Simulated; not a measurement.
# Ni2Se2, r2SCAN +U: a self-consistent calculation at fixed positions

Program: an electronic-structure code (development build), plane waves with its own PAW datasets. The cell is a known structure type with other elements put in, at an estimated volume. It was generated, and needn't be a real material.

## Input

Lengths are in Å, energies in eV and positions fractional. Keys for the starting density, mixing and convergence are left out.

```yaml
crystal:
  lattice:
    - [5.14153653, 2.57076827, 2.57076827]
    - [2.57076827, 5.14153653, 2.57076827]
    - [2.57076827, 2.57076827, 5.14153653]
  atoms:
    - { symbol: Ni, position: [0.0, 0.0, 0.0], spin: 2.0 }
    - { symbol: Ni, position: [0.5, 0.5, 0.5], spin: -2.0 }
    - { symbol: Se, position: [0.25, 0.25, 0.25] }
    - { symbol: Se, position: [0.75, 0.75, 0.75] }
kpoints:
  mp_grid: { grid: [6, 6, 6], shift: [0.5, 0.5, 0.5] }
magnetization:
  spin_polarized: true
scf:
  occupations: { method: fermi_dirac, width: 0.0957 }
hamiltonian:
  pseudopotentials: { kind: paw }
  xc: r2scan
  hubbard:
    projectors: all-electron-ortho-atomic
    sites: [{ species: Ni, l: d, u_eff: 3.86 }]
basis:
  ecutwfc: 500
```

## Result

- Free energy: -22646.0788 eV per cell, -5661.5197 eV per atom (its zero depends on the PAW datasets)
- Energy extrapolated to zero smearing: -22646.0783 eV per cell
- Valence electrons: 68
- k-points at the start of the run: 28
- Spin: collinear
- Total spin moment of the cell: about 0.0 μB

Electrons near each atom are the smooth valence density's integral over a sphere (radii in Å: Ni 1.38, Se 1.40). The spheres may overlap, only waves up to 11 Å⁻¹ are summed, and the values aren't ionic charges. The spin moments are the program's own, from other spheres that don't overlap.

| Atom | Electrons | Spin moment, μB |
|---|---|---|
| Ni 1 | 17.25 | 1.48 |
| Ni 2 | 17.25 | -1.48 |
| Se 3 | 15.27 | 0.00 |
| Se 4 | 15.27 | 0.00 |

Long-wave Fourier components of the smooth valence density, as the integral over the cell of the density times exp(-iG·r), in electrons:

| h k l | d, Å | Re | Im |
|---|---|---|---|
| 2 2 2 | 2.969 | 5.14 | 0.00 |
| 0 1 1 | 2.969 | 5.13 | 0.00 |
| 1 0 1 | 2.969 | 5.13 | 0.00 |
| 1 1 0 | 2.969 | 5.13 | 0.00 |
| 1 2 1 | 2.571 | 44.4 | 0.00 |
| 2 1 1 | 2.571 | 44.4 | 0.00 |
| 1 1 2 | 2.571 | 44.4 | 0.00 |
| 3 3 2 | 1.818 | 33.4 | 0.00 |
| 2 3 3 | 1.818 | 33.4 | 0.00 |
| 3 2 3 | 1.818 | 33.4 | 0.00 |
| 1 -1 0 | 1.818 | 33.4 | 0.00 |
| 1 0 -1 | 1.818 | 33.4 | 0.00 |
| 0 1 -1 | 1.818 | 33.4 | 0.00 |
| 3 4 3 | 1.550 | 4.76 | 0.00 |

This state isn't known to be the ground state.
